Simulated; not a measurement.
# Zr2Si4, a composed functional: a self-consistent calculation at fixed positions

Program: an electronic-structure code (development build), plane waves with its own PAW datasets. The cell is a known structure type with other elements put in, then strained and with its atoms displaced. It was generated, and needn't be a real material.

## Input

Lengths are in Å, energies in eV and positions fractional. Keys for the starting density, mixing and convergence are left out.

```yaml
crystal:
  lattice:
    - [3.710719, -0.059961, 0.017711]
    - [-0.059961, 3.712357, -0.01265]
    - [0.0399, -0.028498, 8.451452]
  atoms:
    - { symbol: Zr, position: [0.016189, 0.514843, 0.276073] }
    - { symbol: Zr, position: [0.503921, 0.989115, 0.720717] }
    - { symbol: Si, position: [0.993303, 0.467563, 0.616583] }
    - { symbol: Si, position: [0.488782, 0.967323, 0.376092] }
    - { symbol: Si, position: [0.006985, 0.98783, 0.007844] }
    - { symbol: Si, position: [0.49489, 0.504264, 0.998203] }
kpoints:
  mp_grid: { grid: [3, 3, 1], shift: [0, 0, 0] }
magnetization:
  spin_polarized: false
scf:
  occupations: { method: fermi_dirac }
hamiltonian:
  pseudopotentials: { kind: paw }
  xc: { preset: r2scan0, exx: 0.214 }
basis:
  ecutwfc: 500
```

## Result

The hybrid ran on the mesh above. Its free energy and density were then corrected to a 5×5×2 mesh, by adding the change that an r2SCAN run showed between the two meshes.

- Free energy: -10945.4754 eV per cell, -1824.2459 eV per atom (its zero depends on the PAW datasets)
- Valence electrons: 40
- k-points at the start of the run: 5
- Spin: not polarised

Electrons near each atom are the smooth valence density's integral over a sphere (radii in Å: Zr 1.40, Si 1.40). The spheres may overlap, only waves up to 11 Å⁻¹ are summed, and the values aren't ionic charges.

| Atom | Electrons |
|---|---|
| Zr 1 | 10.02 |
| Zr 2 | 9.94 |
| Si 3 | 3.27 |
| Si 4 | 3.29 |
| Si 5 | 3.26 |
| Si 6 | 3.26 |

Long-wave Fourier components of the smooth valence density, as its integral over the cell times exp(-iG·r), in electrons:

| h k l | d, Å | Re | Im |
|---|---|---|---|
| 0 0 1 | 8.451 | -1.92 | -0.29 |
| 0 0 2 | 4.226 | -10.9 | -0.46 |
| 0 1 0 | 3.711 | -0.02 | 1.39 |
| 1 0 0 | 3.709 | -0.01 | -0.77 |
| 1 0 1 | 3.408 | -0.90 | -11.2 |
| 0 1 -1 | 3.406 | -0.74 | -11.1 |
| 0 1 1 | 3.390 | 0.54 | 11.0 |
| 1 0 -1 | 3.385 | 1.07 | 11.1 |
| 0 0 3 | 2.817 | 8.25 | 0.16 |
| 1 0 2 | 2.800 | 0.38 | 2.17 |
| 0 1 -2 | 2.797 | 0.45 | 1.34 |
| 0 1 2 | 2.779 | -0.45 | -2.82 |
| 1 0 -2 | 2.775 | -0.35 | -1.52 |
| 1 -1 0 | 2.667 | -9.83 | 0.66 |

This state isn't known to be the ground state.
